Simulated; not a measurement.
# Co, RPBE: a self-consistent calculation at fixed positions

Program: an electronic-structure code (development build), plane waves with its own PAW datasets. The cell is a known structure type with other elements put in, at an estimated volume. It was generated, and needn't be a real material.

## Input

Lengths are in Å, energies in eV and positions fractional. Keys for the starting density, mixing and convergence are left out.

```yaml
crystal:
  lattice:
    - [0.0, 1.809522, 1.809522]
    - [1.809522, 0.0, 1.809522]
    - [1.809522, 1.809522, 0.0]
  atoms:
    - { symbol: Co, position: [0.0, 0.0, 0.0] }
kpoints:
  mp_grid: { grid: [8, 8, 8], shift: [0.0, 0.0, 0.0] }
magnetization:
  spin_polarized: false
scf:
  occupations: { method: cold, width: 0.0288 }
  lower_state_search: "off"
hamiltonian:
  pseudopotentials: { kind: paw }
  xc: rpbe
basis:
  ecutwfc: 420
```

## Result

- Free energy: -5130.6834 eV per cell, -5130.6834 eV per atom (its zero depends on the PAW datasets)
- Energy extrapolated to zero smearing: -5130.6835 eV per cell
- Valence electrons: 17
- k-points at the start of the run: 29
- Spin: not polarised

Electrons near each atom are the smooth valence density's integral over a sphere (radii in Å: Co 1.39). The spheres may overlap, only waves up to 11 Å⁻¹ are summed, and the values aren't ionic charges.

| Atom | Electrons |
|---|---|
| Co 1 | 16.86 |

Long-wave Fourier components of the smooth valence density, as its integral over the cell times exp(-iG·r), in electrons:

| h k l | d, Å | Re | Im |
|---|---|---|---|
| 0 0 1 | 2.090 | 9.87 | 0.00 |
| 0 1 0 | 2.090 | 9.87 | 0.00 |
| 1 0 0 | 2.090 | 9.87 | 0.00 |
| 1 1 1 | 2.090 | 9.87 | 0.00 |
| 0 1 1 | 1.810 | 8.70 | 0.00 |
| 1 0 1 | 1.810 | 8.70 | 0.00 |
| 1 1 0 | 1.810 | 8.70 | 0.00 |
| 1 2 1 | 1.280 | 5.65 | 0.00 |
| 2 1 1 | 1.280 | 5.65 | 0.00 |
| 0 1 -1 | 1.280 | 5.65 | 0.00 |
| 1 0 -1 | 1.280 | 5.65 | 0.00 |
| 1 1 2 | 1.280 | 5.65 | 0.00 |
| 1 -1 0 | 1.280 | 5.65 | 0.00 |
| 0 1 2 | 1.091 | 4.23 | 0.00 |

This state isn't known to be the ground state.
